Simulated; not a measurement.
# As2Mg2Na2, PBEsol: a self-consistent calculation at fixed positions

Program: an electronic-structure code (development build), plane waves with its own PAW datasets. The cell is disordered. It was generated, and needn't be a real material.

## Input

Lengths are in Å, energies in eV and positions fractional. Keys for the starting density, mixing and convergence are left out.

```yaml
crystal:
  lattice:
    - [5.765862, 0.498497, -0.617992]
    - [0.379022, 3.985854, -0.546474]
    - [-0.791091, 1.096359, 6.073777]
  atoms:
    - { symbol: As, position: [0.758012, 0.576054, 0.08996] }
    - { symbol: As, position: [0.688508, 0.090796, 0.314396] }
    - { symbol: Mg, position: [0.199366, 0.281522, 0.05976] }
    - { symbol: Mg, position: [0.035344, 0.967495, 0.685307] }
    - { symbol: Na, position: [0.360646, 0.705146, 0.402469] }
    - { symbol: Na, position: [0.553321, 0.139482, 0.78329] }
kpoints:
  mp_grid: { grid: [3, 5, 3], shift: [0.5, 0.0, 0.0] }
magnetization:
  spin_polarized: false
scf:
  occupations: { method: fermi_dirac }
  lower_state_search: "off"
hamiltonian:
  pseudopotentials: { kind: paw }
  xc: pbesol
basis:
  ecutwfc: 420
```

## Result

- Free energy: -16401.2601 eV per cell, -2733.5434 eV per atom (its zero depends on the PAW datasets)
- Energy extrapolated to zero smearing: -16401.2195 eV per cell
- Valence electrons: 68
- k-points at the start of the run: 23
- Spin: not polarised

Electrons near each atom are the smooth valence density's integral over a sphere (radii in Å: As 1.40, Mg 1.40, Na 1.40). The spheres may overlap, only waves up to 11 Å⁻¹ are summed, and the values aren't ionic charges.

| Atom | Electrons |
|---|---|
| As 1 | 14.01 |
| As 2 | 14.07 |
| Mg 3 | 8.91 |
| Mg 4 | 8.87 |
| Na 5 | 8.38 |
| Na 6 | 8.39 |

Long-wave Fourier components of the smooth valence density, as the integral over the cell of the density times exp(-iG·r), in electrons:

| h k l | d, Å | Re | Im |
|---|---|---|---|
| 0 0 1 | 6.061 | 5.91 | -11.3 |
| 1 0 0 | 5.566 | -5.65 | 11.6 |
| 1 0 -1 | 4.653 | -6.17 | -1.58 |
| 0 1 0 | 3.955 | 8.26 | -5.72 |
| 1 0 1 | 3.706 | 13.0 | 9.91 |
| 1 1 0 | 3.586 | 0.37 | 4.02 |
| 0 1 1 | 3.431 | -11.3 | 2.09 |
| 0 1 -1 | 3.205 | -15.3 | -16.5 |
| 1 1 -1 | 3.197 | -17.0 | -13.5 |
| 0 0 2 | 3.030 | -6.14 | -2.67 |
| 1 1 1 | 2.987 | -22.9 | -4.24 |
| 1 0 -2 | 2.955 | 3.46 | 6.66 |
| 1 -1 0 | 2.954 | -0.89 | -0.68 |
| 1 -1 -1 | 2.859 | 0.85 | -15.9 |

This state isn't known to be the ground state.
